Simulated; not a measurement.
# In2Pd4Er2, a composed functional: a self-consistent calculation at fixed positions

Program: an electronic-structure code (development build), plane waves with its own PAW datasets. The cell is strained, with displaced atoms. It was generated, and needn't be a real material.

## Input

Lengths are in Å, energies in eV and positions fractional. Keys for the starting density, mixing and convergence are left out.

```yaml
crystal:
  lattice:
    - [-3.394406, 6.771104, 3.430955]
    - [3.400904, 0.049984, 3.337484]
    - [3.496473, 3.459378, -0.045585]
  atoms:
    - { symbol: In, position: [0.002831, 0.02454, 0.974621] }
    - { symbol: In, position: [0.499106, 0.477354, 0.006258] }
    - { symbol: Pd, position: [0.11514, 0.398019, 0.253666] }
    - { symbol: Pd, position: [0.625047, 0.873466, 0.261005] }
    - { symbol: Pd, position: [0.380184, 0.124499, 0.75617] }
    - { symbol: Pd, position: [0.875298, 0.608926, 0.743429] }
    - { symbol: Er, position: [0.254683, 0.747636, 0.497726] }
    - { symbol: Er, position: [0.73789, 0.256606, 0.502937] }
kpoints:
  mp_grid: { grid: [3, 5, 5], shift: [0.0, 0.0, 0.5] }
magnetization:
  spin_polarized: false
scf:
  occupations: { method: fermi_dirac }
  lower_state_search: standard
hamiltonian:
  pseudopotentials: { kind: paw }
  xc: { exchange: r2scan, correlation: pbe }
basis:
  ecutwfc: 500
```

## Result

- Free energy: -63359.2707 eV per cell, -7919.9088 eV per atom (its zero depends on the PAW datasets)
- Energy extrapolated to zero smearing: -63358.8338 eV per cell
- Valence electrons: 142
- k-points at the start of the run: 38
- Spin: not polarised

Electrons near each atom are the smooth valence density's integral over a sphere (radii in Å: In 1.40, Pd 1.40, Er 1.40). The spheres may overlap, only waves up to 11 Å⁻¹ are summed, and the values aren't ionic charges.

| Atom | Electrons |
|---|---|
| In 1 | 11.47 |
| In 2 | 11.49 |
| Pd 3 | 17.28 |
| Pd 4 | 17.32 |
| Pd 5 | 17.32 |
| Pd 6 | 17.28 |
| Er 7 | 19.99 |
| Er 8 | 20.02 |

Long-wave Fourier components of the smooth valence density, as its integral over the cell times exp(-iG·r), in electrons:

| h k l | d, Å | Re | Im |
|---|---|---|---|
| 1 0 0 | 7.878 | -1.79 | 0.81 |
| 1 0 1 | 4.154 | 1.10 | -0.52 |
| 0 1 1 | 4.146 | 4.69 | -1.69 |
| 0 1 0 | 4.049 | -3.36 | -2.17 |
| 0 0 1 | 4.014 | -16.7 | 1.20 |
| 1 1 1 | 3.943 | -11.9 | 0.69 |
| 2 0 0 | 3.939 | -12.3 | -1.71 |
| 1 -1 0 | 3.868 | -19.8 | -1.44 |
| 1 -1 -1 | 3.445 | -3.01 | -1.70 |
| 2 0 1 | 3.409 | -3.30 | 2.65 |
| 1 1 0 | 3.383 | -3.34 | 0.16 |
| 1 0 -1 | 3.187 | 1.39 | -2.00 |
| 2 1 1 | 3.121 | 3.75 | 1.16 |
| 2 -1 0 | 3.087 | 0.97 | 3.90 |

This state isn't known to be the ground state.
